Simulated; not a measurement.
# TlC, BLYP: a self-consistent calculation at fixed positions

Program: an electronic-structure code (development build), plane waves with its own PAW datasets. The cell is a known structure type with other elements put in, at an estimated volume. It was generated, and needn't be a real material.

## Input

Lengths are in Å, energies in eV and positions fractional. Keys for the starting density, mixing and convergence are left out.

```yaml
crystal:
  lattice:
    - [0.0, 2.691348, 2.691348]
    - [2.691348, 0.0, 2.691348]
    - [2.691348, 2.691348, 0.0]
  atoms:
    - { symbol: Tl, position: [0.0, 0.0, 0.0] }
    - { symbol: C, position: [0.5, 0.5, 0.5] }
kpoints:
  mp_grid: { grid: [6, 6, 6], shift: [0.0, 0.0, 0.0] }
magnetization:
  spin_polarized: false
scf:
  occupations: { method: gaussian, width: 0.112 }
  lower_state_search: "off"
hamiltonian:
  pseudopotentials: { kind: paw }
  xc: blyp
basis:
  ecutwfc: 420
```

## Result

- Free energy: -11719.3619 eV per cell, -5859.6809 eV per atom (its zero depends on the PAW datasets)
- Energy extrapolated to zero smearing: -11719.3550 eV per cell
- Valence electrons: 17
- k-points at the start of the run: 16
- Spin: not polarised

Electrons near each atom are the smooth valence density's integral over a sphere (radii in Å: Tl 1.40, C 1.06). The spheres may overlap, only waves up to 11 Å⁻¹ are summed, and the values aren't ionic charges.

| Atom | Electrons |
|---|---|
| Tl 1 | 11.18 |
| C 2 | 3.22 |

Long-wave Fourier components of the smooth valence density, as its integral over the cell times exp(-iG·r), in electrons:

| h k l | d, Å | Re | Im |
|---|---|---|---|
| 0 0 1 | 3.108 | 4.78 | 0.00 |
| 0 1 0 | 3.108 | 4.78 | 0.00 |
| 1 0 0 | 3.108 | 4.78 | 0.00 |
| 1 1 1 | 3.108 | 4.78 | 0.00 |
| 0 1 1 | 2.691 | 8.06 | 0.00 |
| 1 0 1 | 2.691 | 8.06 | 0.00 |
| 1 1 0 | 2.691 | 8.06 | 0.00 |
| 0 1 -1 | 1.903 | 4.40 | 0.00 |
| 1 0 -1 | 1.903 | 4.40 | 0.00 |
| 1 1 2 | 1.903 | 4.40 | 0.00 |
| 1 2 1 | 1.903 | 4.40 | 0.00 |
| 1 -1 0 | 1.903 | 4.40 | 0.00 |
| 2 1 1 | 1.903 | 4.40 | 0.00 |
| 0 1 2 | 1.623 | 1.84 | 0.00 |

This state isn't known to be the ground state.
